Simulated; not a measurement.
# OH, a composed functional: a self-consistent calculation at fixed positions

Program: an electronic-structure code (development build), plane waves with its own PAW datasets. The system is an isolated atom, molecule or cluster in a periodic box.

## Input

Lengths are in Å, energies in eV and positions fractional. Keys for the starting density, mixing and convergence are left out.

```yaml
crystal:
  lattice:
    - [9.699817, 0.0, 0.0]
    - [0.0, 10.302793, 0.0]
    - [0.0, 0.0, 9.092313]
  atoms:
    - { symbol: O, position: [0.483119588, 0.457263532, 0.4983243], spin: 1.0 }
    - { symbol: H, position: [0.516880412, 0.542736468, 0.5016757] }
kpoints:
  mp_grid: { grid: [1, 1, 1], shift: [0.0, 0.0, 0.0] }
magnetization:
  spin_polarized: true
scf:
  occupations: { method: fermi_dirac, width: 0.0711 }
hamiltonian:
  pseudopotentials: { kind: paw }
  xc: { exchange: { pbe: 0.21, b88: 0.79 }, correlation: lda }
basis:
  ecutwfc: 420
```

## Result

- Free energy: -589.9558 eV per cell, -294.9779 eV per atom (its zero depends on the PAW datasets)
- Energy extrapolated to zero smearing: -589.9551 eV per cell
- Valence electrons: 7
- k-points at the start of the run: 1
- Spin: collinear
- Total spin moment of the cell: about 1.0 μB

Electrons near each atom are the smooth valence density's integral over a sphere (radii in Å: O 0.95, H 0.66). The spheres may overlap, only waves up to 11 Å⁻¹ are summed, and the values aren't ionic charges. The spin moments are the program's own, from other spheres that don't overlap.

| Atom | Electrons | Spin moment, μB |
|---|---|---|
| O 1 | 5.52 | 0.30 |
| H 2 | 1.13 | 0.00 |

Long-wave Fourier components of the smooth valence density, as its integral over the cell times exp(-iG·r), in electrons:

| h k l | d, Å | Re | Im |
|---|---|---|---|
| 0 1 0 | 10.303 | -6.53 | -1.46 |
| 1 0 0 | 9.700 | -6.72 | -0.58 |
| 0 0 1 | 9.092 | -6.68 | -0.06 |
| 1 1 0 | 7.062 | 6.08 | 1.94 |
| 1 -1 0 | 7.062 | 6.47 | -0.86 |
| 0 1 1 | 6.817 | 6.21 | 1.45 |
| 0 1 -1 | 6.817 | 6.26 | 1.34 |
| 1 0 1 | 6.634 | 6.44 | 0.61 |
| 1 0 -1 | 6.634 | 6.40 | 0.50 |
| 1 1 1 | 5.577 | -5.81 | -1.91 |
| 1 1 -1 | 5.577 | -5.82 | -1.80 |
| 1 -1 1 | 5.577 | -6.23 | 0.77 |
| 1 -1 -1 | 5.577 | -6.14 | 0.87 |
| 0 2 0 | 5.151 | 5.30 | 2.55 |

This state isn't known to be the ground state.
